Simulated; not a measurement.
# TaCuN2, PBE: a self-consistent calculation at fixed positions

Program: an electronic-structure code (development build), plane waves with its own PAW datasets. The cell matches entry 4030363 of the Crystallography Open Database, at 1.009 times its volume per atom.

## Input

Lengths are in Å, energies in eV and positions fractional. Keys for the starting density, mixing and convergence are left out.

```yaml
crystal:
  lattice:
    - [3.1457, 0.0, 0.0]
    - [-1.57285, 2.724261, 0.0]
    - [0.0, -1.81617, 5.830649]
  atoms:
    - { symbol: Ta, position: [0.5, 0.0, 0.5] }
    - { symbol: Cu, position: [0.0, 0.0, 0.0] }
    - { symbol: "N", position: [0.119, 0.238, 0.357] }
    - { symbol: "N", position: [0.881, 0.762, 0.643] }
kpoints:
  mp_grid: { grid: [7, 7, 3], shift: [0.0, 0.0, 0.0] }
magnetization:
  spin_polarized: false
scf:
  occupations: { method: fermi_dirac }
  lower_state_search: "off"
hamiltonian:
  pseudopotentials: { kind: paw }
  xc: pbe
basis:
  ecutwfc: 420
```

## Result

- Free energy: -17326.0638 eV per cell, -4331.5159 eV per atom (its zero depends on the PAW datasets)
- Energy extrapolated to zero smearing: -17326.0636 eV per cell
- Valence electrons: 42
- k-points at the start of the run: 44
- Spin: not polarised

Electrons near each atom are the smooth valence density's integral over a sphere (radii in Å: Ta 1.40, Cu 1.40, N 1.02). The spheres may overlap, only waves up to 11 Å⁻¹ are summed, and the values aren't ionic charges.

| Atom | Electrons |
|---|---|
| Ta 1 | 12.16 |
| Cu 2 | 18.36 |
| N 3 | 5.21 |
| N 4 | 5.21 |

Long-wave Fourier components of the smooth valence density, as its integral over the cell times exp(-iG·r), in electrons:

| h k l | d, Å | Re | Im |
|---|---|---|---|
| 0 0 1 | 5.831 | 1.32 | 0.00 |
| 0 0 2 | 2.915 | 19.2 | 0.00 |
| 1 0 0 | 2.692 | 12.8 | 0.00 |
| 1 -1 0 | 2.692 | 12.8 | 0.00 |
| 0 1 -1 | 2.692 | 12.8 | 0.00 |
| 1 0 -1 | 2.601 | 19.4 | 0.00 |
| 1 -1 1 | 2.601 | 19.4 | 0.00 |
| 0 1 0 | 2.601 | 19.4 | 0.00 |
| 0 1 -2 | 2.312 | 11.9 | 0.00 |
| 1 0 1 | 2.312 | 11.9 | 0.00 |
| 1 -1 -1 | 2.312 | 11.9 | 0.00 |
| 1 0 -2 | 2.149 | 4.04 | 0.00 |
| 1 -1 2 | 2.149 | 4.04 | 0.00 |
| 0 1 1 | 2.149 | 4.04 | 0.00 |

This state isn't known to be the ground state.
